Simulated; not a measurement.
# BaSiHSn, r2SCAN: a self-consistent calculation at fixed positions

Program: an electronic-structure code (development build), plane waves with its own PAW datasets. The cell is a known structure type with other elements put in, then strained and with its atoms displaced. It was generated, and needn't be a real material.

## Input

Lengths are in Å, energies in eV and positions fractional. Keys for the starting density, mixing and convergence are left out.

```yaml
crystal:
  lattice:
    - [4.496103, -0.005355, -0.010635]
    - [-2.252689, 3.857697, -0.029753]
    - [-0.012359, -0.047061, 5.231433]
  atoms:
    - { symbol: Ba, position: [0.010264, 0.005081, 0.00258] }
    - { symbol: Si, position: [0.685734, 0.334011, 0.563702] }
    - { symbol: H, position: [0.685279, 0.346038, 0.870639] }
    - { symbol: Sn, position: [0.339286, 0.664504, 0.452945] }
kpoints:
  mp_grid: { grid: [5, 5, 4], shift: [0.0, 0.5, 0.0] }
magnetization:
  spin_polarized: false
scf:
  occupations: { method: fermi_dirac }
  lower_state_search: "off"
hamiltonian:
  pseudopotentials: { kind: paw }
  xc: r2scan
basis:
  ecutwfc: 500
```

## Result

- Free energy: -12659.3595 eV per cell, -3164.8399 eV per atom (its zero depends on the PAW datasets)
- Energy extrapolated to zero smearing: -12659.3311 eV per cell
- Valence electrons: 29
- k-points at the start of the run: 51
- Spin: not polarised

Electrons near each atom are the smooth valence density's integral over a sphere (radii in Å: Ba 1.40, Si 1.40, H 0.66, Sn 1.40). The spheres may overlap, only waves up to 11 Å⁻¹ are summed, and the values aren't ionic charges.

| Atom | Electrons |
|---|---|
| Ba 1 | 7.39 |
| Si 2 | 3.41 |
| H 3 | 0.71 |
| Sn 4 | 12.41 |

Long-wave Fourier components of the smooth valence density, as its integral over the cell times exp(-iG·r), in electrons:

| h k l | d, Å | Re | Im |
|---|---|---|---|
| 0 0 1 | 5.231 | -6.13 | -1.79 |
| 1 -1 0 | 3.888 | -1.08 | 6.52 |
| 1 0 0 | 3.880 | -1.35 | -6.28 |
| 0 1 0 | 3.854 | -1.53 | 6.10 |
| 1 0 -1 | 3.136 | 11.2 | 5.14 |
| 0 1 -1 | 3.130 | 5.11 | -7.24 |
| 1 -1 1 | 3.128 | 10.7 | -6.30 |
| 1 -1 -1 | 3.113 | 4.64 | -7.37 |
| 1 0 1 | 3.097 | 5.07 | 6.92 |
| 0 1 1 | 3.077 | 10.8 | -5.73 |
| 0 0 2 | 2.615 | 8.78 | 4.03 |
| 2 -1 0 | 2.248 | 8.45 | -0.84 |
| 1 -2 0 | 2.233 | 8.32 | -0.39 |
| 1 1 0 | 2.229 | 8.27 | -0.43 |

This state isn't known to be the ground state.
